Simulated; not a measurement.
# BaCrGeH, a composed functional: a self-consistent calculation at fixed positions

Program: an electronic-structure code (development build), plane waves with its own PAW datasets. The cell is a known structure type with other elements put in, at an estimated volume. It was generated, and needn't be a real material.

## Input

Lengths are in Å, energies in eV and positions fractional. Keys for the starting density, mixing and convergence are left out.

```yaml
crystal:
  lattice:
    - [2.17268, 3.76319, 0.0]
    - [-2.17268, 3.76319, 0.0]
    - [0.0, 0.0, 5.216684]
  atoms:
    - { symbol: Ba, position: [0.0, 0.0, 0.0] }
    - { symbol: Cr, position: [0.66667, 0.66666, 0.5395], spin: 3.0 }
    - { symbol: Ge, position: [0.33333, 0.33334, 0.4551] }
    - { symbol: H, position: [0.66667, 0.66666, 0.8703] }
kpoints:
  mp_grid: { grid: [3, 3, 2], shift: [0, 0, 0] }
magnetization:
  spin_polarized: true
scf:
  occupations: { method: cold, width: 0.0687 }
hamiltonian:
  pseudopotentials: { kind: paw }
  xc: { exchange: pbesol, correlation: pbesol, exx: { coeff: 0.389 } }
basis:
  ecutwfc: 420
```

## Result

The hybrid ran on the mesh above. Its free energy and density were then corrected to a 5×5×4 mesh, by adding the change that a PBEsol run showed between the two meshes.

- Free energy: -13557.8396 eV per cell, -3389.4599 eV per atom (its zero depends on the PAW datasets)
- Valence electrons: 39
- k-points at the start of the run: 6
- Spin: collinear
- Total spin moment of the cell: about 3.0 μB

Electrons near each atom are the smooth valence density's integral over a sphere (radii in Å: Ba 1.40, Cr 1.40, Ge 1.40, H 0.66). The spheres may overlap, only waves up to 11 Å⁻¹ are summed, and the values aren't ionic charges. The spin moments are the program's own, from other spheres that don't overlap.

| Atom | Electrons | Spin moment, μB |
|---|---|---|
| Ba 1 | 7.36 | -0.02 |
| Cr 2 | 13.27 | 2.70 |
| Ge 3 | 12.96 | -0.40 |
| H 4 | 0.70 | -0.04 |

Long-wave Fourier components of the smooth valence density, as its integral over the cell times exp(-iG·r), in electrons:

| h k l | d, Å | Re | Im |
|---|---|---|---|
| 0 0 1 | 5.217 | -16.2 | 0.21 |
| 0 1 0 | 3.763 | -6.36 | 0.56 |
| 1 0 0 | 3.763 | -6.36 | 0.56 |
| 1 1 0 | 3.763 | -6.36 | -0.56 |
| 0 1 1 | 3.052 | 7.67 | 0.58 |
| 0 1 -1 | 3.052 | 17.4 | 0.76 |
| 1 0 1 | 3.052 | 7.67 | 0.58 |
| 1 0 -1 | 3.052 | 17.4 | 0.76 |
| 1 1 1 | 3.052 | 17.4 | -0.76 |
| 1 1 -1 | 3.052 | 7.67 | -0.58 |
| 0 0 2 | 2.608 | 17.4 | 1.41 |
| 1 2 0 | 2.173 | 16.9 | 0.00 |
| 1 -1 0 | 2.173 | 16.9 | 0.00 |
| 2 1 0 | 2.173 | 16.9 | 0.00 |

This state isn't known to be the ground state.
